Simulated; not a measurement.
# Tl2Y3AgMg3, r2SCAN: a self-consistent calculation at fixed positions

Program: an electronic-structure code (development build), plane waves with its own PAW datasets. The cell is a crystal's, with a point defect. It was generated, and needn't be a real material.

## Input

Lengths are in Å, energies in eV and positions fractional. Keys for the starting density, mixing and convergence are left out.

```yaml
crystal:
  lattice:
    - [3.655147, 6.545794, -0.032321]
    - [-3.750479, 6.600833, -0.007507]
    - [-0.015204, -0.014089, 4.549613]
  atoms:
    - { symbol: Tl, position: [0.335866, 0.329083, 0.517904] }
    - { symbol: Tl, position: [0.659969, 0.664377, 0.492401] }
    - { symbol: "Y", position: [0.572678, 0.427687, 0.01966] }
    - { symbol: "Y", position: [0.431943, 0.007332, 0.018859] }
    - { symbol: "Y", position: [0.988802, 0.571913, 0.008517] }
    - { symbol: Ag, position: [0.001603, 0.99077, 0.983779] }
    - { symbol: Mg, position: [0.251653, 0.75375, 0.477279] }
    - { symbol: Mg, position: [0.742609, 0.021603, 0.517425] }
    - { symbol: Mg, position: [0.013219, 0.230655, 0.51132] }
kpoints:
  mp_grid: { grid: [3, 3, 4], shift: [0.5, 0.5, 0.5] }
magnetization:
  spin_polarized: false
scf:
  occupations: { method: gaussian, width: 0.0254 }
  lower_state_search: "off"
hamiltonian:
  pseudopotentials: { kind: paw }
  xc: r2scan
basis:
  ecutwfc: 500
```

## Result

- Free energy: -47883.0567 eV per cell, -5320.3396 eV per atom (its zero depends on the PAW datasets)
- Energy extrapolated to zero smearing: -47883.0556 eV per cell
- Valence electrons: 108
- k-points at the start of the run: 18
- Spin: not polarised

Electrons near each atom are the smooth valence density's integral over a sphere (radii in Å: Tl 1.40, Y 1.40, Ag 1.40, Mg 1.40). The spheres may overlap, only waves up to 11 Å⁻¹ are summed, and the values aren't ionic charges.

| Atom | Electrons |
|---|---|
| Tl 1 | 11.60 |
| Tl 2 | 11.58 |
| Y 3 | 8.76 |
| Y 4 | 8.77 |
| Y 5 | 8.75 |
| Ag 6 | 18.11 |
| Mg 7 | 8.97 |
| Mg 8 | 8.98 |
| Mg 9 | 8.94 |

Long-wave Fourier components of the smooth valence density, as its integral over the cell times exp(-iG·r), in electrons:

| h k l | d, Å | Re | Im |
|---|---|---|---|
| 1 1 0 | 6.573 | 8.94 | 0.11 |
| 0 1 0 | 6.493 | 9.20 | -0.82 |
| 1 0 0 | 6.412 | 6.68 | -0.23 |
| 0 0 1 | 4.550 | -5.91 | 0.32 |
| 1 2 0 | 3.796 | 18.7 | 6.85 |
| 1 1 -1 | 3.752 | 10.2 | 0.92 |
| 2 1 0 | 3.747 | 15.7 | -4.38 |
| 0 1 1 | 3.731 | 11.5 | 4.10 |
| 1 1 1 | 3.730 | 6.60 | 1.72 |
| 1 0 -1 | 3.726 | 11.5 | -1.63 |
| 0 1 -1 | 3.721 | 6.20 | -0.66 |
| 1 -1 0 | 3.703 | 16.5 | 2.86 |
| 1 0 1 | 3.695 | 10.1 | 3.96 |
| 2 2 0 | 3.286 | 11.8 | 0.94 |

This state isn't known to be the ground state.
